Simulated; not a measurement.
# Ga2Si6, a composed functional: a self-consistent calculation at fixed positions

Program: an electronic-structure code (development build), plane waves with its own PAW datasets. The cell is a known structure type with other elements put in, at an estimated volume. It was generated, and needn't be a real material.

## Input

Lengths are in Å, energies in eV and positions fractional. Keys for the starting density, mixing and convergence are left out.

```yaml
crystal:
  lattice:
    - [4.904008, 0.0, 0.0]
    - [0.0, 4.904008, 0.0]
    - [0.0, 0.0, 4.904008]
  atoms:
    - { symbol: Ga, position: [0.0, 0.0, 0.0] }
    - { symbol: Ga, position: [0.5, 0.5, 0.5] }
    - { symbol: Si, position: [0.25, 0.0, 0.5] }
    - { symbol: Si, position: [0.5, 0.75, 0.0] }
    - { symbol: Si, position: [0.75, 0.0, 0.5] }
    - { symbol: Si, position: [0.5, 0.25, 0.0] }
    - { symbol: Si, position: [0.0, 0.5, 0.75] }
    - { symbol: Si, position: [0.0, 0.5, 0.25] }
kpoints:
  mp_grid: { grid: [2, 2, 2], shift: [0, 0, 0] }
magnetization:
  spin_polarized: false
scf:
  occupations: { method: fermi_dirac }
hamiltonian:
  pseudopotentials: { kind: paw }
  xc:
    exchange: hjs_pbesol
    correlation: pbesol
    exx: { coeff: 0.319, omega: 0.221 }
basis:
  ecutwfc: 420
```

## Result

The hybrid ran on the mesh above. Its free energy and density were then corrected to a 4×4×4 mesh, by adding the change that a PBEsol run showed between the two meshes.

- Free energy: -11276.5409 eV per cell, -1409.5676 eV per atom (its zero depends on the PAW datasets)
- Valence electrons: 50
- k-points at the start of the run: 4
- Spin: not polarised

Electrons near each atom are the smooth valence density's integral over a sphere (radii in Å: Ga 1.40, Si 1.40). The spheres may overlap, only waves up to 11 Å⁻¹ are summed, and the values aren't ionic charges.

| Atom | Electrons |
|---|---|
| Ga 1 | 12.21 |
| Ga 2 | 12.21 |
| Si 3 | 3.38 |
| Si 4 | 3.38 |
| Si 5 | 3.38 |
| Si 6 | 3.38 |
| Si 7 | 3.38 |
| Si 8 | 3.38 |

Long-wave Fourier components of the smooth valence density, as its integral over the cell times exp(-iG·r), in electrons:

| h k l | d, Å | Re | Im |
|---|---|---|---|
| 0 1 1 | 3.468 | 16.6 | 0.00 |
| 0 1 -1 | 3.468 | 16.6 | 0.00 |
| 1 0 1 | 3.468 | 16.6 | 0.00 |
| 1 0 -1 | 3.468 | 16.6 | 0.00 |
| 1 1 0 | 3.468 | 16.6 | 0.00 |
| 1 -1 0 | 3.468 | 16.6 | 0.00 |
| 0 0 2 | 2.452 | 17.1 | 0.00 |
| 0 2 0 | 2.452 | 17.1 | 0.00 |
| 2 0 0 | 2.452 | 17.1 | 0.00 |
| 0 1 2 | 2.193 | 0.64 | 0.00 |
| 0 1 -2 | 2.193 | 0.64 | 0.00 |
| 0 2 1 | 2.193 | -0.64 | 0.00 |
| 0 2 -1 | 2.193 | -0.64 | 0.00 |
| 1 0 2 | 2.193 | -0.64 | 0.00 |

This state isn't known to be the ground state.
